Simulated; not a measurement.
# NiF3, r2SCAN: a self-consistent calculation at fixed positions

Program: an electronic-structure code (development build), plane waves with its own PAW datasets. The cell is a known structure type with other elements put in, at an estimated volume. It was generated, and needn't be a real material.

## Input

Lengths are in Å, energies in eV and positions fractional. Keys for the starting density, mixing and convergence are left out.

```yaml
crystal:
  lattice:
    - [3.77875171, 0.0, 0.0]
    - [0.0, 3.77875171, 0.0]
    - [0.0, 0.0, 3.77875171]
  atoms:
    - { symbol: Ni, position: [0.0, 0.0, 0.0], spin: 3.0 }
    - { symbol: F, position: [0.5, 0.0, 0.0] }
    - { symbol: F, position: [0.0, 0.5, 0.0] }
    - { symbol: F, position: [0.0, 0.0, 0.5] }
kpoints:
  mp_grid: { grid: [5, 5, 5], shift: [0.0, 0.0, 0.0] }
magnetization:
  spin_polarized: true
scf:
  occupations: { method: fermi_dirac, width: 0.0638 }
hamiltonian:
  pseudopotentials: { kind: paw }
  xc: r2scan
basis:
  ecutwfc: 500
```

## Result

- Free energy: -8273.1976 eV per cell, -2068.2994 eV per atom (its zero depends on the PAW datasets)
- Energy extrapolated to zero smearing: -8273.1844 eV per cell
- Valence electrons: 39
- k-points at the start of the run: 10
- Spin: collinear
- Total spin moment of the cell: about 1.1 μB

Electrons near each atom are the smooth valence density's integral over a sphere (radii in Å: Ni 1.38, F 0.96). The spheres may overlap, only waves up to 11 Å⁻¹ are summed, and the values aren't ionic charges. The spin moments are the program's own, from other spheres that don't overlap.

| Atom | Electrons | Spin moment, μB |
|---|---|---|
| Ni 1 | 18.22 | 1.14 |
| F 2 | 6.71 | -0.03 |
| F 3 | 6.71 | -0.03 |
| F 4 | 6.71 | -0.03 |

Long-wave Fourier components of the smooth valence density, as the integral over the cell of the density times exp(-iG·r), in electrons:

| h k l | d, Å | Re | Im |
|---|---|---|---|
| 0 0 1 | 3.779 | 20.4 | 0.00 |
| 0 1 0 | 3.779 | 20.4 | 0.00 |
| 1 0 0 | 3.779 | 20.4 | 0.00 |
| 0 1 1 | 2.672 | 7.39 | 0.00 |
| 0 1 -1 | 2.672 | 7.39 | 0.00 |
| 1 0 1 | 2.672 | 7.39 | 0.00 |
| 1 0 -1 | 2.672 | 7.39 | 0.00 |
| 1 1 0 | 2.672 | 7.39 | 0.00 |
| 1 -1 0 | 2.672 | 7.39 | 0.00 |
| 1 1 1 | 2.182 | -1.91 | 0.00 |
| 1 1 -1 | 2.182 | -1.91 | 0.00 |
| 1 -1 1 | 2.182 | -1.91 | 0.00 |
| 1 -1 -1 | 2.182 | -1.91 | 0.00 |
| 0 0 2 | 1.889 | 21.1 | 0.00 |

This state isn't known to be the ground state.
